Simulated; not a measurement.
# BiMnO3, r2SCAN: a self-consistent calculation at fixed positions

Program: an electronic-structure code (development build), plane waves with its own PAW datasets. The cell is a known structure type with other elements put in, at an estimated volume. It was generated, and needn't be a real material.

## Input

Lengths are in Å, energies in eV and positions fractional. Keys for the starting density, mixing and convergence are left out.

```yaml
crystal:
  lattice:
    - [3.83072366, 0.0, 0.0]
    - [0.0, 3.83072366, 0.0]
    - [0.0, 0.0, 4.68343002]
  atoms:
    - { symbol: Bi, position: [0.0, 0.0, 0.0] }
    - { symbol: Mn, position: [0.5, 0.5, 0.5677] }
    - { symbol: O, position: [0.5, 0.5, 0.2087] }
    - { symbol: O, position: [0.5, 0.0, 0.6919] }
    - { symbol: O, position: [0.0, 0.5, 0.6919] }
kpoints:
  mp_grid: { grid: [5, 5, 4], shift: [0.0, 0.0, 0.0] }
magnetization:
  spin_polarized: false
scf:
  occupations: { method: fermi_dirac }
  lower_state_search: "off"
hamiltonian:
  pseudopotentials: { kind: paw }
  xc: r2scan
basis:
  ecutwfc: 500
```

## Result

- Free energy: -18018.6154 eV per cell, -3603.7231 eV per atom (its zero depends on the PAW datasets)
- Energy extrapolated to zero smearing: -18018.5301 eV per cell
- Valence electrons: 48
- k-points at the start of the run: 18
- Spin: not polarised

Electrons near each atom are the smooth valence density's integral over a sphere (radii in Å: Bi 1.40, Mn 1.40, O 0.95). The spheres may overlap, only waves up to 11 Å⁻¹ are summed, and the values aren't ionic charges.

| Atom | Electrons |
|---|---|
| Bi 1 | 12.50 |
| Mn 2 | 15.57 |
| O 3 | 5.67 |
| O 4 | 5.67 |
| O 5 | 5.67 |

Long-wave Fourier components of the smooth valence density, as its integral over the cell times exp(-iG·r), in electrons:

| h k l | d, Å | Re | Im |
|---|---|---|---|
| 0 0 1 | 4.683 | -2.97 | 9.99 |
| 0 1 0 | 3.831 | -7.02 | 0.00 |
| 1 0 0 | 3.831 | -7.02 | 0.00 |
| 0 1 1 | 2.965 | 15.9 | 0.08 |
| 0 1 -1 | 2.965 | 15.9 | -0.08 |
| 1 0 1 | 2.965 | 15.9 | 0.08 |
| 1 0 -1 | 2.965 | 15.9 | -0.08 |
| 1 1 0 | 2.709 | 12.4 | 0.00 |
| 1 -1 0 | 2.709 | 12.4 | 0.00 |
| 1 1 1 | 2.345 | 1.39 | -6.87 |
| 1 1 -1 | 2.345 | 1.39 | 6.87 |
| 1 -1 1 | 2.345 | 1.39 | -6.87 |
| 1 -1 -1 | 2.345 | 1.39 | 6.87 |
| 0 0 2 | 2.342 | 2.90 | -13.3 |

This state isn't known to be the ground state.
